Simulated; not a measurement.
# CsZn4B3, HSE06: a self-consistent calculation at fixed positions

Program: an electronic-structure code (development build), plane waves with its own PAW datasets. The cell is a known structure type with other elements put in, then strained and with its atoms displaced. It was generated, and needn't be a real material.

## Input

Lengths are in Å, energies in eV and positions fractional. Keys for the starting density, mixing and convergence are left out.

```yaml
crystal:
  lattice:
    - [3.764222, -0.004362, 0.001906]
    - [-0.004362, 3.784893, -0.007111]
    - [0.004731, -0.017652, 9.368229]
  atoms:
    - { symbol: Cs, position: [0.00434, 0.010459, 0.49939] }
    - { symbol: Zn, position: [0.995144, 0.472914, 0.164252] }
    - { symbol: Zn, position: [0.5044, 0.009136, 0.150797] }
    - { symbol: Zn, position: [8.6e-05, 0.516334, 0.842151] }
    - { symbol: Zn, position: [0.491623, 0.994177, 0.836356] }
    - { symbol: B, position: [0.494865, 0.502711, 0.298157] }
    - { symbol: B, position: [0.481545, 0.502764, 0.705401] }
    - { symbol: B, position: [0.999361, 0.985008, 0.999733] }
kpoints:
  mp_grid: { grid: [3, 3, 1], shift: [0, 0, 0] }
magnetization:
  spin_polarized: false
scf:
  occupations: { method: gaussian, width: 0.228 }
hamiltonian:
  pseudopotentials: { kind: paw }
  xc: hse06
basis:
  ecutwfc: 420
```

## Result

The hybrid ran on the mesh above. Its free energy and density were then corrected to a 5×5×2 mesh, by adding the change that a PBE run showed between the two meshes.

- Free energy: -19412.5344 eV per cell, -2426.5668 eV per atom (its zero depends on the PAW datasets)
- Valence electrons: 66
- k-points at the start of the run: 5
- Spin: not polarised

Electrons near each atom are the smooth valence density's integral over a sphere (radii in Å: Cs 1.40, Zn 1.40, B 1.15). The spheres may overlap, only waves up to 11 Å⁻¹ are summed, and the values aren't ionic charges.

| Atom | Electrons |
|---|---|
| Cs 1 | 6.77 |
| Zn 2 | 11.44 |
| Zn 3 | 11.45 |
| Zn 4 | 11.48 |
| Zn 5 | 11.48 |
| B 6 | 2.40 |
| B 7 | 2.44 |
| B 8 | 2.52 |

Long-wave Fourier components of the smooth valence density, as its integral over the cell times exp(-iG·r), in electrons:

| h k l | d, Å | Re | Im |
|---|---|---|---|
| 0 0 1 | 9.368 | 18.0 | 0.26 |
| 0 0 2 | 4.684 | -12.8 | -0.15 |
| 0 1 0 | 3.785 | 2.71 | -0.87 |
| 1 0 0 | 3.764 | 2.58 | -0.33 |
| 0 1 -1 | 3.514 | 1.96 | -0.53 |
| 0 1 1 | 3.505 | -3.70 | 0.48 |
| 1 0 1 | 3.494 | -0.67 | -0.39 |
| 1 0 -1 | 3.492 | -2.66 | 0.82 |
| 0 0 3 | 3.123 | -33.5 | -1.13 |
| 0 1 -2 | 2.949 | 9.69 | 1.15 |
| 0 1 2 | 2.938 | 4.07 | -0.67 |
| 1 0 2 | 2.936 | 6.21 | 0.92 |
| 1 0 -2 | 2.933 | 4.61 | -0.71 |
| 1 -1 0 | 2.672 | -26.1 | 0.12 |

This state isn't known to be the ground state.
